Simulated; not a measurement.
# Zn4C2, HSE06: a self-consistent calculation at fixed positions

Program: an electronic-structure code (development build), plane waves with its own PAW datasets. The cell is a known structure type with other elements put in, at an estimated volume. It was generated, and needn't be a real material.

## Input

Lengths are in Å, energies in eV and positions fractional. Keys for the starting density, mixing and convergence are left out.

```yaml
crystal:
  lattice:
    - [3.06603, 0.0, 0.0]
    - [0.0, 4.706101, 0.0]
    - [0.0, 0.0, 4.625875]
  atoms:
    - { symbol: Zn, position: [0.0, 0.347, 0.258] }
    - { symbol: Zn, position: [0.5, 0.153, 0.758] }
    - { symbol: Zn, position: [0.0, 0.653, 0.742] }
    - { symbol: Zn, position: [0.5, 0.847, 0.242] }
    - { symbol: C, position: [0.0, 0.0, 0.0] }
    - { symbol: C, position: [0.5, 0.5, 0.5] }
kpoints:
  mp_grid: { grid: [4, 2, 2], shift: [0, 0, 0] }
magnetization:
  spin_polarized: false
scf:
  occupations: { method: fermi_dirac, width: 0.1178 }
hamiltonian:
  pseudopotentials: { kind: paw }
  xc: hse06
basis:
  ecutwfc: 420
```

## Result

The hybrid ran on the mesh above. Its free energy and density were then corrected to a 6×4×4 mesh, by adding the change that a PBE run showed between the two meshes.

- Free energy: -13773.0224 eV per cell, -2295.5037 eV per atom (its zero depends on the PAW datasets)
- Valence electrons: 56
- k-points at the start of the run: 12
- Spin: not polarised

Electrons near each atom are the smooth valence density's integral over a sphere (radii in Å: Zn 1.40, C 1.06). The spheres may overlap, only waves up to 11 Å⁻¹ are summed, and the values aren't ionic charges.

| Atom | Electrons |
|---|---|
| Zn 1 | 11.83 |
| Zn 2 | 11.83 |
| Zn 3 | 11.83 |
| Zn 4 | 11.83 |
| C 5 | 3.93 |
| C 6 | 3.93 |

Long-wave Fourier components of the smooth valence density, as its integral over the cell times exp(-iG·r), in electrons:

| h k l | d, Å | Re | Im |
|---|---|---|---|
| 0 1 1 | 3.299 | 6.53 | 0.00 |
| 0 1 -1 | 3.299 | 6.53 | 0.00 |
| 1 1 0 | 2.569 | -13.6 | 0.00 |
| 1 -1 0 | 2.569 | -13.6 | 0.00 |
| 1 0 1 | 2.556 | 2.41 | 0.00 |
| 1 0 -1 | 2.556 | 2.41 | 0.00 |
| 0 2 0 | 2.353 | -6.63 | 0.00 |
| 0 0 2 | 2.313 | -25.3 | 0.00 |
| 1 1 1 | 2.246 | -23.0 | 0.00 |
| 1 1 -1 | 2.246 | 23.0 | 0.00 |
| 1 -1 1 | 2.246 | 23.0 | 0.00 |
| 1 -1 -1 | 2.246 | -23.0 | 0.00 |
| 0 2 1 | 2.097 | 25.0 | 0.00 |
| 0 2 -1 | 2.097 | -25.0 | 0.00 |

This state isn't known to be the ground state.
